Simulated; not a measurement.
# Ca3SnO, r2SCAN0: a self-consistent calculation at fixed positions

Program: an electronic-structure code (development build), plane waves with its own PAW datasets. The cell is a known structure type with other elements put in, at an estimated volume. It was generated, and needn't be a real material.

## Input

Lengths are in Å, energies in eV and positions fractional. Keys for the starting density, mixing and convergence are left out.

```yaml
crystal:
  lattice:
    - [4.8138, 0.0, 0.0]
    - [0.0, 4.8138, 0.0]
    - [0.0, 0.0, 4.8138]
  atoms:
    - { symbol: Ca, position: [0.5, 0.0, 0.0] }
    - { symbol: Ca, position: [0.0, 0.5, 0.0] }
    - { symbol: Ca, position: [0.0, 0.0, 0.5] }
    - { symbol: Sn, position: [0.5, 0.5, 0.5] }
    - { symbol: O, position: [0.0, 0.0, 0.0] }
kpoints:
  mp_grid: { grid: [2, 2, 2], shift: [0, 0, 0] }
magnetization:
  spin_polarized: false
scf:
  occupations: { method: fermi_dirac }
hamiltonian:
  pseudopotentials: { kind: paw }
  xc: r2scan0
basis:
  ecutwfc: 500
```

## Result

The hybrid ran on the mesh above. Its free energy and density were then corrected to a 4×4×4 mesh, by adding the change that an r2SCAN run showed between the two meshes.

- Free energy: -12077.6268 eV per cell, -2415.5254 eV per atom (its zero depends on the PAW datasets)
- Valence electrons: 50
- k-points at the start of the run: 4
- Spin: not polarised

Electrons near each atom are the smooth valence density's integral over a sphere (radii in Å: Ca 1.40, Sn 1.40, O 0.95). The spheres may overlap, only waves up to 11 Å⁻¹ are summed, and the values aren't ionic charges.

| Atom | Electrons |
|---|---|
| Ca 1 | 8.45 |
| Ca 2 | 8.45 |
| Ca 3 | 8.45 |
| Sn 4 | 12.41 |
| O 5 | 5.72 |

Long-wave Fourier components of the smooth valence density, as its integral over the cell times exp(-iG·r), in electrons:

| h k l | d, Å | Re | Im |
|---|---|---|---|
| 0 0 1 | 4.814 | 1.74 | 0.00 |
| 0 1 0 | 4.814 | 1.74 | 0.00 |
| 1 0 0 | 4.814 | 1.74 | 0.00 |
| 0 1 1 | 3.404 | 7.92 | 0.00 |
| 0 1 -1 | 3.404 | 7.92 | 0.00 |
| 1 0 1 | 3.404 | 7.92 | 0.00 |
| 1 0 -1 | 3.404 | 7.92 | 0.00 |
| 1 1 0 | 3.404 | 7.92 | 0.00 |
| 1 -1 0 | 3.404 | 7.92 | 0.00 |
| 1 1 1 | 2.779 | -18.8 | 0.00 |
| 1 1 -1 | 2.779 | -18.8 | 0.00 |
| 1 -1 1 | 2.779 | -18.8 | 0.00 |
| 1 -1 -1 | 2.779 | -18.8 | 0.00 |
| 0 0 2 | 2.407 | 24.0 | 0.00 |

This state isn't known to be the ground state.
